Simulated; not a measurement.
# SnF2N2H4, RPBE: a self-consistent calculation at fixed positions

Program: an electronic-structure code (development build), plane waves with its own PAW datasets. The cell matches entry 1519014 of the Crystallography Open Database, at 0.962 times its volume per atom.

## Input

Lengths are in Å, energies in eV and positions fractional. Keys for the starting density, mixing and convergence are left out.

```yaml
crystal:
  lattice:
    - [5.2962585, 1.60908678, 0.0]
    - [5.2962585, -1.60908678, 0.0]
    - [1.35232002, 0.0, -4.80686352]
  atoms:
    - { symbol: Sn, position: [0.0, 0.0, 0.0] }
    - { symbol: F, position: [0.8812, 0.8812, 0.7537] }
    - { symbol: F, position: [0.1188, 0.1188, 0.2463] }
    - { symbol: "N", position: [0.6067, 0.6067, 0.7706] }
    - { symbol: "N", position: [0.3933, 0.3933, 0.2294] }
    - { symbol: H, position: [0.61, 0.61, 0.566] }
    - { symbol: H, position: [0.39, 0.39, 0.434] }
    - { symbol: H, position: [0.701, 0.701, 0.7762] }
    - { symbol: H, position: [0.299, 0.299, 0.2238] }
kpoints:
  mp_grid: { grid: [6, 6, 4], shift: [0.0, 0.0, 0.5] }
magnetization:
  spin_polarized: false
scf:
  occupations: { method: fermi_dirac }
  lower_state_search: "off"
hamiltonian:
  pseudopotentials: { kind: paw }
  xc: rpbe
basis:
  ecutwfc: 420
```

## Result

- Free energy: -8491.3609 eV per cell, -943.4845 eV per atom (its zero depends on the PAW datasets)
- Energy extrapolated to zero smearing: -8491.3609 eV per cell
- Valence electrons: 42
- k-points at the start of the run: 42
- Spin: not polarised

Electrons near each atom are the smooth valence density's integral over a sphere (radii in Å: Sn 1.40, F 0.96, N 1.02, H 0.66). The spheres may overlap, only waves up to 11 Å⁻¹ are summed, and the values aren't ionic charges.

| Atom | Electrons |
|---|---|
| Sn 1 | 12.83 |
| F 2 | 6.75 |
| F 3 | 6.75 |
| N 4 | 5.43 |
| N 5 | 5.43 |
| H 6 | 0.96 |
| H 7 | 0.96 |
| H 8 | 0.98 |
| H 9 | 0.98 |

Long-wave Fourier components of the smooth valence density, as its integral over the cell times exp(-iG·r), in electrons:

| h k l | d, Å | Re | Im |
|---|---|---|---|
| 1 1 0 | 5.098 | 13.1 | 0.00 |
| 0 0 1 | 4.807 | 11.1 | 0.00 |
| 1 1 1 | 4.095 | 6.85 | 0.00 |
| 1 1 -1 | 3.103 | 11.2 | 0.00 |
| 0 1 0 | 3.069 | 9.63 | 0.00 |
| 1 0 0 | 3.069 | 9.63 | 0.00 |
| 0 1 1 | 2.688 | -4.65 | 0.00 |
| 1 0 1 | 2.688 | -4.65 | 0.00 |
| 2 2 1 | 2.557 | 7.44 | 0.00 |
| 2 2 0 | 2.549 | -8.91 | 0.00 |
| 0 1 -1 | 2.496 | 18.4 | 0.00 |
| 1 0 -1 | 2.496 | 18.4 | 0.00 |
| 1 1 2 | 2.444 | 6.06 | 0.00 |
| 0 0 2 | 2.403 | -8.67 | 0.00 |

This state isn't known to be the ground state.
